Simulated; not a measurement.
# Pt4Sn4Hf4, a composed functional: a self-consistent calculation at fixed positions

Program: an electronic-structure code (development build), plane waves with its own PAW datasets. The cell is strained, with displaced atoms. It was generated, and needn't be a real material.

## Input

Lengths are in Å, energies in eV and positions fractional. Keys for the starting density, mixing and convergence are left out.

```yaml
crystal:
  lattice:
    - [-6.073311, 3.067949, 3.224174]
    - [3.014914, -3.100776, 6.437693]
    - [3.046565, 3.102655, -0.014886]
  atoms:
    - { symbol: Pt, position: [0.245548, 0.356734, 0.133563] }
    - { symbol: Pt, position: [0.240172, 0.889465, 0.585099] }
    - { symbol: Pt, position: [0.779653, 0.124634, 0.417125] }
    - { symbol: Pt, position: [0.750487, 0.629397, 0.898974] }
    - { symbol: Sn, position: [0.988509, 0.999949, 0.97644] }
    - { symbol: Sn, position: [0.021015, 0.494676, 0.48948] }
    - { symbol: Sn, position: [0.524109, 0.801527, 0.274304] }
    - { symbol: Sn, position: [0.527606, 0.26239, 0.754121] }
    - { symbol: Hf, position: [0.130421, 0.175558, 0.548091] }
    - { symbol: Hf, position: [0.121937, 0.67844, 0.078478] }
    - { symbol: Hf, position: [0.623948, 0.941214, 0.813086] }
    - { symbol: Hf, position: [0.604908, 0.431946, 0.31555] }
kpoints:
  mp_grid: { grid: [3, 3, 4], shift: [0.5, 0.0, 0.0] }
magnetization:
  spin_polarized: false
scf:
  occupations: { method: methfessel_paxton, width: 0.0528 }
  lower_state_search: "off"
hamiltonian:
  pseudopotentials: { kind: paw }
  xc:
    exchange: { pbe: { weight: 1.0, kappa: 0.504, mu: 0.1678 } }
    correlation: pbe
basis:
  ecutwfc: 420
```

## Result

- Free energy: -136182.2001 eV per cell, -11348.5167 eV per atom (its zero depends on the PAW datasets)
- Energy extrapolated to zero smearing: -136182.1996 eV per cell
- Valence electrons: 232
- k-points at the start of the run: 19
- Spin: not polarised

Electrons near each atom are the smooth valence density's integral over a sphere (radii in Å: Pt 1.40, Sn 1.40, Hf 1.40). The spheres may overlap, only waves up to 11 Å⁻¹ are summed, and the values aren't ionic charges.

| Atom | Electrons |
|---|---|
| Pt 1 | 17.17 |
| Pt 2 | 17.17 |
| Pt 3 | 17.18 |
| Pt 4 | 17.05 |
| Sn 5 | 12.64 |
| Sn 6 | 12.58 |
| Sn 7 | 12.67 |
| Sn 8 | 12.68 |
| Hf 9 | 24.60 |
| Hf 10 | 24.29 |
| Hf 11 | 24.58 |
| Hf 12 | 24.30 |

Long-wave Fourier components of the smooth valence density, as the integral over the cell of the density times exp(-iG·r), in electrons:

| h k l | d, Å | Re | Im |
|---|---|---|---|
| 0 1 0 | 7.688 | 6.80 | -4.18 |
| 1 0 0 | 7.175 | 2.37 | 0.44 |
| 1 -1 0 | 5.625 | 4.00 | 1.34 |
| 1 1 0 | 4.934 | -2.14 | 3.08 |
| 0 0 1 | 4.174 | -6.74 | -4.40 |
| 1 0 -1 | 4.148 | 8.31 | 8.08 |
| 0 2 0 | 3.844 | 4.39 | 4.39 |
| 0 1 -1 | 3.750 | -8.44 | -0.88 |
| 1 -1 -1 | 3.688 | 1.49 | -1.05 |
| 1 1 -1 | 3.614 | -18.5 | 67.9 |
| 0 1 1 | 3.592 | -15.3 | 76.6 |
| 1 -2 0 | 3.589 | -9.82 | 81.0 |
| 2 0 0 | 3.588 | -8.47 | -81.1 |
| 2 -1 0 | 3.427 | -6.36 | 3.76 |

This state isn't known to be the ground state.
